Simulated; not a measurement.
# Li4Zn2Sn2Se8, a composed functional: a self-consistent calculation at fixed positions

Program: an electronic-structure code (development build), plane waves with its own PAW datasets. The cell is strained, with displaced atoms. It was generated, and needn't be a real material. It carries a charge of +1 e.

## Input

Lengths are in Å, energies in eV and positions fractional. Keys for the starting density, mixing and convergence are left out.

```yaml
crystal:
  lattice:
    - [6.910787, 0.039801, -0.064471]
    - [0.041858, 7.177173, -0.01974]
    - [-0.087779, -0.023414, 8.458658]
  atoms:
    - { symbol: Li, position: [0.376452, 0.171724, 0.346484] }
    - { symbol: Li, position: [0.875159, 0.853699, 0.857463] }
    - { symbol: Li, position: [0.355899, 0.666816, 0.086567] }
    - { symbol: Li, position: [0.875621, 0.336318, 0.605959] }
    - { symbol: Zn, position: [0.343733, 0.673792, 0.619855] }
    - { symbol: Zn, position: [0.877073, 0.317419, 0.101858] }
    - { symbol: Sn, position: [0.859707, 0.832391, 0.346621] }
    - { symbol: Sn, position: [0.366458, 0.176682, 0.863747] }
    - { symbol: Se, position: [0.477727, 0.810298, 0.341843] }
    - { symbol: Se, position: [0.976403, 0.175559, 0.857486] }
    - { symbol: Se, position: [0.480961, 0.345726, 0.609535] }
    - { symbol: Se, position: [0.994773, 0.661137, 0.105436] }
    - { symbol: Se, position: [0.487002, 0.834054, 0.868203] }
    - { symbol: Se, position: [0.001843, 0.161281, 0.350143] }
    - { symbol: Se, position: [0.998687, 0.678551, 0.605951] }
    - { symbol: Se, position: [0.49706, 0.314695, 0.103909] }
kpoints:
  mp_grid: { grid: [3, 3, 2], shift: [0.5, 0.5, 0.0] }
magnetization:
  spin_polarized: false
scf:
  occupations: { method: fermi_dirac }
  lower_state_search: "off"
hamiltonian:
  pseudopotentials: { kind: paw }
  xc: { exchange: { slater: 0.59, rpw86: 0.41 }, correlation: lyp }
total_charge: 1
basis:
  ecutwfc: 420
```

## Result

- Free energy: -62481.6995 eV per cell, -3905.1062 eV per atom (its zero depends on the PAW datasets)
- Energy extrapolated to zero smearing: -62481.5813 eV per cell
- Valence electrons: 191
- k-points at the start of the run: 10
- Spin: not polarised

Electrons near each atom are the smooth valence density's integral over a sphere (radii in Å: Li 1.40, Zn 1.40, Sn 1.40, Se 1.40). The spheres may overlap, only waves up to 11 Å⁻¹ are summed, and the values aren't ionic charges.

| Atom | Electrons |
|---|---|
| Li 1 | 2.73 |
| Li 2 | 2.74 |
| Li 3 | 2.83 |
| Li 4 | 2.69 |
| Zn 5 | 11.17 |
| Zn 6 | 11.19 |
| Sn 7 | 12.24 |
| Sn 8 | 12.28 |
| Se 9 | 14.86 |
| Se 10 | 15.01 |
| Se 11 | 14.93 |
| Se 12 | 14.97 |
| Se 13 | 14.96 |
| Se 14 | 14.97 |
| Se 15 | 14.99 |
| Se 16 | 15.05 |

Long-wave Fourier components of the smooth valence density, as the integral over the cell of the density times exp(-iG·r), in electrons:

| h k l | d, Å | Re | Im |
|---|---|---|---|
| 0 0 1 | 8.457 | 5.15 | -1.20 |
| 0 1 0 | 7.177 | 1.08 | 0.08 |
| 1 0 0 | 6.909 | 1.73 | -4.01 |
| 0 1 -1 | 5.487 | -1.47 | -20.0 |
| 0 1 1 | 5.458 | 6.64 | -25.1 |
| 1 0 -1 | 5.403 | -18.9 | 18.8 |
| 1 0 1 | 5.300 | 16.3 | -11.1 |
| 1 1 0 | 5.006 | 3.23 | 2.73 |
| 1 -1 0 | 4.949 | -0.74 | 1.50 |
| 1 1 -1 | 4.343 | -7.51 | -10.6 |
| 1 -1 -1 | 4.291 | -12.8 | -2.85 |
| 1 1 1 | 4.275 | -11.8 | -7.53 |
| 1 -1 1 | 4.252 | -9.87 | -8.12 |
| 0 0 2 | 4.229 | -2.30 | -0.14 |

This state isn't known to be the ground state.
